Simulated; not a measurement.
# Ag2Ti2P2S10, PBE: a self-consistent calculation at fixed positions

Program: an electronic-structure code (development build), plane waves with its own PAW datasets. The cell is a known structure type with other elements put in, at an estimated volume. It was generated, and needn't be a real material.

## Input

Lengths are in Å, energies in eV and positions fractional. Keys for the starting density, mixing and convergence are left out.

```yaml
crystal:
  lattice:
    - [6.194802, 0.0, 0.0]
    - [-0.235349, 6.998515, 0.0]
    - [-1.190192, -2.548463, 8.511249]
  atoms:
    - { symbol: Ag, position: [0.27458, 0.31594, 0.5471] }
    - { symbol: Ag, position: [0.72542, 0.68406, 0.4529] }
    - { symbol: Ti, position: [0.5022, 0.2762, 0.0009] }
    - { symbol: Ti, position: [0.4978, 0.7238, 0.9991] }
    - { symbol: P, position: [0.723, 0.1032, 0.2715] }
    - { symbol: P, position: [0.277, 0.8968, 0.7285] }
    - { symbol: S, position: [0.3971, 0.0609, 0.1752] }
    - { symbol: S, position: [0.6029, 0.9391, 0.8248] }
    - { symbol: S, position: [0.333, 0.5428, 0.1337] }
    - { symbol: S, position: [0.667, 0.4572, 0.8663] }
    - { symbol: S, position: [0.8451, 0.3081, 0.1759] }
    - { symbol: S, position: [0.1549, 0.6919, 0.8241] }
    - { symbol: S, position: [0.1579, 0.1655, 0.8291] }
    - { symbol: S, position: [0.8421, 0.8345, 0.1709] }
    - { symbol: S, position: [0.7732, 0.185, 0.5029] }
    - { symbol: S, position: [0.2268, 0.815, 0.4971] }
kpoints:
  mp_grid: { grid: [3, 3, 2], shift: [0.0, 0.5, 0.0] }
magnetization:
  spin_polarized: false
scf:
  occupations: { method: fermi_dirac, width: 0.0423 }
  lower_state_search: "off"
hamiltonian:
  pseudopotentials: { kind: paw }
  xc: pbe
basis:
  ecutwfc: 420
```

## Result

- Free energy: -30720.1996 eV per cell, -1920.0125 eV per atom (its zero depends on the PAW datasets)
- Energy extrapolated to zero smearing: -30720.1996 eV per cell
- Valence electrons: 132
- k-points at the start of the run: 10
- Spin: not polarised

Electrons near each atom are the smooth valence density's integral over a sphere (radii in Å: Ag 1.40, Ti 1.40, P 1.39, S 1.32). The spheres may overlap, only waves up to 11 Å⁻¹ are summed, and the values aren't ionic charges.

| Atom | Electrons |
|---|---|
| Ag 1 | 17.67 |
| Ag 2 | 17.67 |
| Ti 3 | 11.15 |
| Ti 4 | 11.15 |
| P 5 | 5.74 |
| P 6 | 5.74 |
| S 7 | 5.47 |
| S 8 | 5.47 |
| S 9 | 5.38 |
| S 10 | 5.38 |
| S 11 | 5.46 |
| S 12 | 5.46 |
| S 13 | 5.45 |
| S 14 | 5.45 |
| S 15 | 5.41 |
| S 16 | 5.41 |

Long-wave Fourier components of the smooth valence density, as its integral over the cell times exp(-iG·r), in electrons:

| h k l | d, Å | Re | Im |
|---|---|---|---|
| 0 0 1 | 8.511 | -1.90 | 0.00 |
| 0 1 0 | 6.704 | -5.90 | 0.00 |
| 0 1 -1 | 6.202 | 0.94 | 0.00 |
| 1 0 0 | 6.123 | -27.5 | 0.00 |
| 1 0 -1 | 5.361 | -36.7 | 0.00 |
| 1 -1 0 | 4.699 | 19.5 | 0.00 |
| 0 1 1 | 4.657 | 6.61 | 0.00 |
| 1 0 1 | 4.654 | 0.72 | 0.00 |
| 1 1 -1 | 4.445 | 17.4 | 0.00 |
| 1 1 0 | 4.363 | -13.0 | 0.00 |
| 1 -1 1 | 4.274 | -15.8 | 0.00 |
| 0 0 2 | 4.256 | 31.2 | 0.00 |
| 0 1 -2 | 4.176 | -2.56 | 0.00 |
| 1 -1 -1 | 3.969 | -20.0 | 0.00 |

This state isn't known to be the ground state.
